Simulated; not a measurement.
# Se4NiNb2, PBE +U: a self-consistent calculation at fixed positions

Program: an electronic-structure code (development build), plane waves with its own PAW datasets. The cell is a known structure type with other elements put in, at an estimated volume. It was generated, and needn't be a real material.

## Input

Lengths are in Å, energies in eV and positions fractional. Keys for the starting density, mixing and convergence are left out.

```yaml
crystal:
  lattice:
    - [0.0, 3.440263, 0.0]
    - [3.927721, -1.720131, 5.430437]
    - [3.005185, 0.0, -5.430437]
  atoms:
    - { symbol: Se, position: [0.6353, 0.2706, 0.9746] }
    - { symbol: Se, position: [0.3647, 0.7294, 0.0254] }
    - { symbol: Ni, position: [0.0, 0.0, 0.0], spin: 0.6 }
    - { symbol: Se, position: [0.899, 0.798, 0.554] }
    - { symbol: Se, position: [0.101, 0.202, 0.446] }
    - { symbol: Nb, position: [0.2575, 0.515, 0.32], spin: 0.3 }
    - { symbol: Nb, position: [0.7425, 0.485, 0.68], spin: 0.3 }
kpoints:
  mp_grid: { grid: [5, 3, 3], shift: [0.5, 0.5, 0.5] }
magnetization:
  spin_polarized: true
scf:
  occupations: { method: methfessel_paxton, width: 0.0141 }
hamiltonian:
  pseudopotentials: { kind: paw }
  xc: pbe
  hubbard:
    projectors: all-electron-ortho-atomic
    sites:
      - { species: Nb, l: d, u: 2.02, j: 0.4 }
      - { species: Ni, l: d, u: 5.69, j: 0.56 }
    double_counting: amf
basis:
  ecutwfc: 420
```

## Result

- Free energy: -36826.4449 eV per cell, -5260.9207 eV per atom (its zero depends on the PAW datasets)
- Energy extrapolated to zero smearing: -36826.4449 eV per cell
- Valence electrons: 108
- k-points at the start of the run: 23
- Spin: collinear
- Total spin moment of the cell: about -0.1 μB

Electrons near each atom are the smooth valence density's integral over a sphere (radii in Å: Se 1.40, Ni 1.38, Nb 1.40). The spheres may overlap, only waves up to 11 Å⁻¹ are summed, and the values aren't ionic charges. The spin moments are the program's own, from other spheres that don't overlap.

| Atom | Electrons | Spin moment, μB |
|---|---|---|
| Se 1 | 15.21 | 0.00 |
| Se 2 | 15.21 | 0.00 |
| Ni 3 | 17.38 | 0.01 |
| Se 4 | 15.36 | 0.00 |
| Se 5 | 15.36 | 0.00 |
| Nb 6 | 11.57 | -0.03 |
| Nb 7 | 11.57 | -0.03 |

Long-wave Fourier components of the smooth valence density, as its integral over the cell times exp(-iG·r), in electrons:

| h k l | d, Å | Re | Im |
|---|---|---|---|
| 0 1 0 | 6.066 | -0.25 | 0.00 |
| 0 0 1 | 5.617 | 8.50 | 0.00 |
| 0 1 -1 | 5.430 | 16.4 | 0.00 |
| 0 1 1 | 3.454 | 8.90 | 0.00 |
| 0 2 -1 | 3.324 | 11.4 | 0.00 |
| 1 -1 0 | 3.310 | 16.6 | 0.00 |
| 1 0 0 | 3.310 | 16.6 | 0.00 |
| 0 1 -2 | 3.100 | 5.63 | 0.00 |
| 0 2 0 | 3.033 | -12.3 | 0.00 |
| 1 0 -1 | 3.008 | 2.16 | 0.00 |
| 1 -1 1 | 3.008 | 2.16 | 0.00 |
| 0 0 2 | 2.809 | 41.1 | 0.00 |
| 1 0 1 | 2.717 | -33.0 | 0.00 |
| 1 -1 -1 | 2.717 | -33.0 | 0.00 |

This state isn't known to be the ground state.
